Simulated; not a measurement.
# Ca2La2Bi4, r2SCAN: a self-consistent calculation at fixed positions

Program: an electronic-structure code (development build), plane waves with its own PAW datasets. The cell is a known structure type with other elements put in, at an estimated volume. It was generated, and needn't be a real material.

## Input

Lengths are in Å, energies in eV and positions fractional. Keys for the starting density, mixing and convergence are left out.

```yaml
crystal:
  lattice:
    - [4.804697, 0.0, 0.0]
    - [0.0, 4.804697, 0.0]
    - [0.0, 0.0, 11.830233]
  atoms:
    - { symbol: Ca, position: [0.0, 0.5, 0.724] }
    - { symbol: Ca, position: [0.5, 0.0, 0.276] }
    - { symbol: La, position: [0.0, 0.0, 0.0] }
    - { symbol: La, position: [0.5, 0.5, 0.0] }
    - { symbol: Bi, position: [0.0, 0.0, 0.5] }
    - { symbol: Bi, position: [0.5, 0.5, 0.5] }
    - { symbol: Bi, position: [0.0, 0.5, 0.1615] }
    - { symbol: Bi, position: [0.5, 0.0, 0.8385] }
kpoints:
  mp_grid: { grid: [4, 4, 2], shift: [0.5, 0.5, 0.0] }
magnetization:
  spin_polarized: false
scf:
  occupations: { method: fermi_dirac }
  lower_state_search: "off"
hamiltonian:
  pseudopotentials: { kind: paw }
  xc: r2scan
basis:
  ecutwfc: 500
```

## Result

- Free energy: -65821.1409 eV per cell, -8227.6426 eV per atom (its zero depends on the PAW datasets)
- Energy extrapolated to zero smearing: -65821.0553 eV per cell
- Valence electrons: 102
- k-points at the start of the run: 6
- Spin: not polarised

Electrons near each atom are the smooth valence density's integral over a sphere (radii in Å: Ca 1.40, La 1.40, Bi 1.40). The spheres may overlap, only waves up to 11 Å⁻¹ are summed, and the values aren't ionic charges.

| Atom | Electrons |
|---|---|
| Ca 1 | 8.29 |
| Ca 2 | 8.29 |
| La 3 | 8.42 |
| La 4 | 8.42 |
| Bi 5 | 12.79 |
| Bi 6 | 12.79 |
| Bi 7 | 13.12 |
| Bi 8 | 13.12 |

Long-wave Fourier components of the smooth valence density, as its integral over the cell times exp(-iG·r), in electrons:

| h k l | d, Å | Re | Im |
|---|---|---|---|
| 0 0 1 | 11.830 | 3.77 | 0.00 |
| 0 0 2 | 5.915 | 14.8 | 0.00 |
| 0 1 1 | 4.452 | 0.00 | 4.55 |
| 0 1 -1 | 4.452 | 0.00 | -4.55 |
| 1 0 1 | 4.452 | 0.00 | -4.55 |
| 1 0 -1 | 4.452 | 0.00 | 4.55 |
| 0 0 3 | 3.943 | -22.2 | 0.00 |
| 0 1 2 | 3.729 | 0.00 | 21.6 |
| 0 1 -2 | 3.729 | 0.00 | -21.6 |
| 1 0 2 | 3.729 | 0.00 | -21.6 |
| 1 0 -2 | 3.729 | 0.00 | 21.6 |
| 1 1 0 | 3.397 | -2.64 | 0.00 |
| 1 -1 0 | 3.397 | -2.64 | 0.00 |
| 1 1 1 | 3.265 | -15.5 | 0.00 |

This state isn't known to be the ground state.
